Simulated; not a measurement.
# Ag6Se4Cs2, a composed functional: a self-consistent calculation at fixed positions

Program: an electronic-structure code (development build), plane waves with its own PAW datasets. The cell is a known structure type with other elements put in, at an estimated volume. It was generated, and needn't be a real material.

## Input

Lengths are in Å, energies in eV and positions fractional. Keys for the starting density, mixing and convergence are left out.

```yaml
crystal:
  lattice:
    - [0.0, 4.41092, 0.0]
    - [8.334408, -2.20546, 0.0]
    - [3.593144, 0.0, -8.10075]
  atoms:
    - { symbol: Ag, position: [0.0568, 0.1136, 0.601] }
    - { symbol: Ag, position: [0.9432, 0.8864, 0.399] }
    - { symbol: Se, position: [0.5192, 0.0384, 0.7801] }
    - { symbol: Se, position: [0.4808, 0.9616, 0.2199] }
    - { symbol: Ag, position: [0.5922, 0.1844, 0.3559] }
    - { symbol: Ag, position: [0.4078, 0.8156, 0.6441] }
    - { symbol: Ag, position: [0.6891, 0.3782, 0.5587] }
    - { symbol: Ag, position: [0.3109, 0.6218, 0.4413] }
    - { symbol: Se, position: [0.1993, 0.3986, 0.3029] }
    - { symbol: Se, position: [0.8007, 0.6014, 0.6971] }
    - { symbol: Cs, position: [0.1358, 0.2716, 0.9531] }
    - { symbol: Cs, position: [0.8642, 0.7284, 0.0469] }
kpoints:
  mp_grid: { grid: [4, 3, 3], shift: [0.0, 0.5, 0.5] }
magnetization:
  spin_polarized: false
scf:
  occupations: { method: fermi_dirac }
  lower_state_search: "off"
hamiltonian:
  pseudopotentials: { kind: paw }
  xc: { exchange: r2scan, correlation: pbe }
basis:
  ecutwfc: 500
```

## Result

- Free energy: -78909.3998 eV per cell, -6575.7833 eV per atom (its zero depends on the PAW datasets)
- Energy extrapolated to zero smearing: -78909.3993 eV per cell
- Valence electrons: 196
- k-points at the start of the run: 19
- Spin: not polarised

Electrons near each atom are the smooth valence density's integral over a sphere (radii in Å: Ag 1.40, Se 1.40, Cs 1.40). The spheres may overlap, only waves up to 11 Å⁻¹ are summed, and the values aren't ionic charges.

| Atom | Electrons |
|---|---|
| Ag 1 | 18.07 |
| Ag 2 | 18.07 |
| Se 3 | 15.13 |
| Se 4 | 15.13 |
| Ag 5 | 18.04 |
| Ag 6 | 18.04 |
| Ag 7 | 18.05 |
| Ag 8 | 18.05 |
| Se 9 | 15.07 |
| Se 10 | 15.07 |
| Cs 11 | 6.72 |
| Cs 12 | 6.72 |

Long-wave Fourier components of the smooth valence density, as its integral over the cell times exp(-iG·r), in electrons:

| h k l | d, Å | Re | Im |
|---|---|---|---|
| 0 0 1 | 8.101 | -73.8 | 0.00 |
| 0 1 0 | 7.619 | 18.5 | 0.00 |
| 0 1 1 | 7.193 | -3.54 | 0.00 |
| 0 1 -1 | 4.683 | 13.2 | 0.00 |
| 0 1 2 | 4.389 | -9.27 | 0.00 |
| 1 0 0 | 4.237 | -19.6 | 0.00 |
| 1 -1 0 | 4.237 | -19.6 | 0.00 |
| 0 2 1 | 4.157 | 24.8 | 0.00 |
| 0 0 2 | 4.050 | -12.3 | 0.00 |
| 1 0 1 | 3.941 | -13.1 | 0.00 |
| 1 -1 -1 | 3.941 | -13.1 | 0.00 |
| 0 2 0 | 3.809 | 6.57 | 0.00 |
| 0 2 2 | 3.596 | -24.4 | 0.00 |
| 1 0 -1 | 3.592 | 15.5 | 0.00 |

This state isn't known to be the ground state.
